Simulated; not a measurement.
# Yb2Bi4Sc4, PBE: a self-consistent calculation at fixed positions

Program: an electronic-structure code (development build), plane waves with its own PAW datasets. The cell is disordered. It was generated, and needn't be a real material.

## Input

Lengths are in Å, energies in eV and positions fractional. Keys for the starting density, mixing and convergence are left out.

```yaml
crystal:
  lattice:
    - [6.862156, 0.765445, -0.733515]
    - [0.144442, 7.593433, -0.553649]
    - [-0.033844, 0.367817, 6.306394]
  atoms:
    - { symbol: Yb, position: [0.356773, 0.182395, 0.623828] }
    - { symbol: Yb, position: [0.875796, 0.135476, 0.722352] }
    - { symbol: Bi, position: [0.699757, 0.780222, 0.567484] }
    - { symbol: Bi, position: [0.205252, 0.179738, 0.116418] }
    - { symbol: Bi, position: [0.936154, 0.533034, 0.897772] }
    - { symbol: Bi, position: [0.388377, 0.80974, 0.017077] }
    - { symbol: Sc, position: [0.582459, 0.355922, 0.067419] }
    - { symbol: Sc, position: [0.95467, 0.451853, 0.388976] }
    - { symbol: Sc, position: [0.905902, 0.898155, 0.178914] }
    - { symbol: Sc, position: [0.260458, 0.729326, 0.535016] }
kpoints:
  mp_grid: { grid: [3, 3, 3], shift: [0.5, 0.0, 0.5] }
magnetization:
  spin_polarized: false
scf:
  occupations: { method: fermi_dirac }
  lower_state_search: "off"
hamiltonian:
  pseudopotentials: { kind: paw }
  xc: pbe
basis:
  ecutwfc: 420
```

## Result

- Free energy: -85719.4637 eV per cell, -8571.9464 eV per atom (its zero depends on the PAW datasets)
- Energy extrapolated to zero smearing: -85719.1922 eV per cell
- Valence electrons: 152
- k-points at the start of the run: 14
- Spin: not polarised

Electrons near each atom are the smooth valence density's integral over a sphere (radii in Å: Yb 1.40, Bi 1.40, Sc 1.40). The spheres may overlap, only waves up to 11 Å⁻¹ are summed, and the values aren't ionic charges.

| Atom | Electrons |
|---|---|
| Yb 1 | 21.97 |
| Yb 2 | 22.02 |
| Bi 3 | 12.92 |
| Bi 4 | 12.96 |
| Bi 5 | 12.89 |
| Bi 6 | 12.81 |
| Sc 7 | 9.30 |
| Sc 8 | 9.42 |
| Sc 9 | 9.31 |
| Sc 10 | 9.31 |

Long-wave Fourier components of the smooth valence density, as its integral over the cell times exp(-iG·r), in electrons:

| h k l | d, Å | Re | Im |
|---|---|---|---|
| 0 1 0 | 7.544 | 15.0 | -15.8 |
| 1 0 0 | 6.842 | 11.8 | -1.95 |
| 0 0 1 | 6.283 | -2.14 | 23.0 |
| 1 1 0 | 5.449 | -15.7 | -12.3 |
| 1 0 -1 | 4.886 | 11.2 | -0.98 |
| 0 1 -1 | 4.829 | -20.3 | -10.3 |
| 0 1 1 | 4.827 | 8.63 | 10.5 |
| 1 -1 0 | 4.757 | 2.65 | -2.15 |
| 1 0 1 | 4.406 | -6.05 | -0.26 |
| 1 1 -1 | 4.296 | 14.9 | -10.8 |
| 1 1 1 | 3.958 | 12.7 | -8.55 |
| 1 -1 -1 | 3.930 | 4.83 | 0.74 |
| 0 2 0 | 3.772 | -28.8 | -16.8 |
| 1 -1 1 | 3.668 | -13.7 | -10.8 |

This state isn't known to be the ground state.
